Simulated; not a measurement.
# Rb2O4Mn6, PBE +U: a self-consistent calculation at fixed positions

Program: an electronic-structure code (development build), plane waves with its own PAW datasets. The cell is a known structure type with other elements put in, at an estimated volume. It was generated, and needn't be a real material.

## Input

Lengths are in Å, energies in eV and positions fractional. Keys for the starting density, mixing and convergence are left out.

```yaml
crystal:
  lattice:
    - [0.0, 8.90348273, 0.0]
    - [5.14043146, 0.0, 0.0]
    - [0.0, 0.0, 5.32842478]
  atoms:
    - { symbol: Rb, position: [0.0, 0.0, 0.5] }
    - { symbol: Rb, position: [0.5, 0.5, 0.5] }
    - { symbol: O, position: [0.33335, 0.99995, 0.19] }
    - { symbol: O, position: [0.83335, 0.49995, 0.19] }
    - { symbol: O, position: [0.16665, 0.50005, 0.81] }
    - { symbol: O, position: [0.66665, 5.0e-05, 0.81] }
    - { symbol: Mn, position: [0.25, 0.25, 0.0], spin: 4.5 }
    - { symbol: Mn, position: [0.75, 0.75, 0.0], spin: 4.5 }
    - { symbol: Mn, position: [0.0, 0.5, 0.0], spin: 4.5 }
    - { symbol: Mn, position: [0.5, 0.0, 0.0], spin: 4.5 }
    - { symbol: Mn, position: [0.25, 0.75, 0.0], spin: 4.5 }
    - { symbol: Mn, position: [0.75, 0.25, 0.0], spin: 4.5 }
kpoints:
  mp_grid: { grid: [2, 4, 4], shift: [0.5, 0.0, 0.5] }
magnetization:
  spin_polarized: true
scf:
  occupations: { method: fermi_dirac }
hamiltonian:
  pseudopotentials: { kind: paw }
  xc: pbe
  hubbard:
    projectors: all-electron-ortho-atomic
    sites: [{ species: Mn, l: d, u: 6.53, j: 0.46 }]
basis:
  ecutwfc: 420
```

## Result

- Free energy: -32179.9434 eV per cell, -2681.6619 eV per atom (its zero depends on the PAW datasets)
- Energy extrapolated to zero smearing: -32179.9163 eV per cell
- Valence electrons: 132
- k-points at the start of the run: 16
- Spin: collinear
- Total spin moment of the cell: about 8.4 μB

Electrons near each atom are the smooth valence density's integral over a sphere (radii in Å: Rb 1.40, O 0.95, Mn 1.40). The spheres may overlap, only waves up to 11 Å⁻¹ are summed, and the values aren't ionic charges. The spin moments are the program's own, from other spheres that don't overlap.

| Atom | Electrons | Spin moment, μB |
|---|---|---|
| Rb 1 | 7.47 | -0.01 |
| Rb 2 | 7.47 | -0.01 |
| O 3 | 5.90 | 0.00 |
| O 4 | 5.90 | 0.00 |
| O 5 | 5.90 | 0.00 |
| O 6 | 5.90 | 0.00 |
| Mn 7 | 15.23 | 3.24 |
| Mn 8 | 15.23 | 3.24 |
| Mn 9 | 15.24 | -3.20 |
| Mn 10 | 15.24 | -3.20 |
| Mn 11 | 15.23 | 3.24 |
| Mn 12 | 15.23 | 3.24 |

Long-wave Fourier components of the smooth valence density, as its integral over the cell times exp(-iG·r), in electrons:

| h k l | d, Å | Re | Im |
|---|---|---|---|
| 0 0 1 | 5.328 | 73.0 | 0.00 |
| 1 1 0 | 4.452 | -23.2 | 0.00 |
| 1 -1 0 | 4.452 | -23.3 | 0.00 |
| 2 0 0 | 4.452 | -23.2 | 0.00 |
| 1 1 1 | 3.416 | -50.6 | 0.00 |
| 1 1 -1 | 3.416 | -19.8 | 0.00 |
| 1 -1 1 | 3.416 | -50.6 | 0.00 |
| 1 -1 -1 | 3.416 | -19.8 | 0.00 |
| 2 0 1 | 3.416 | -19.7 | 0.00 |
| 2 0 -1 | 3.416 | -50.7 | 0.00 |
| 0 0 2 | 2.664 | 52.6 | 0.00 |
| 0 2 0 | 2.570 | 4.24 | 0.00 |
| 3 1 0 | 2.570 | 4.16 | 0.00 |
| 3 -1 0 | 2.570 | 4.16 | 0.00 |

This state isn't known to be the ground state.
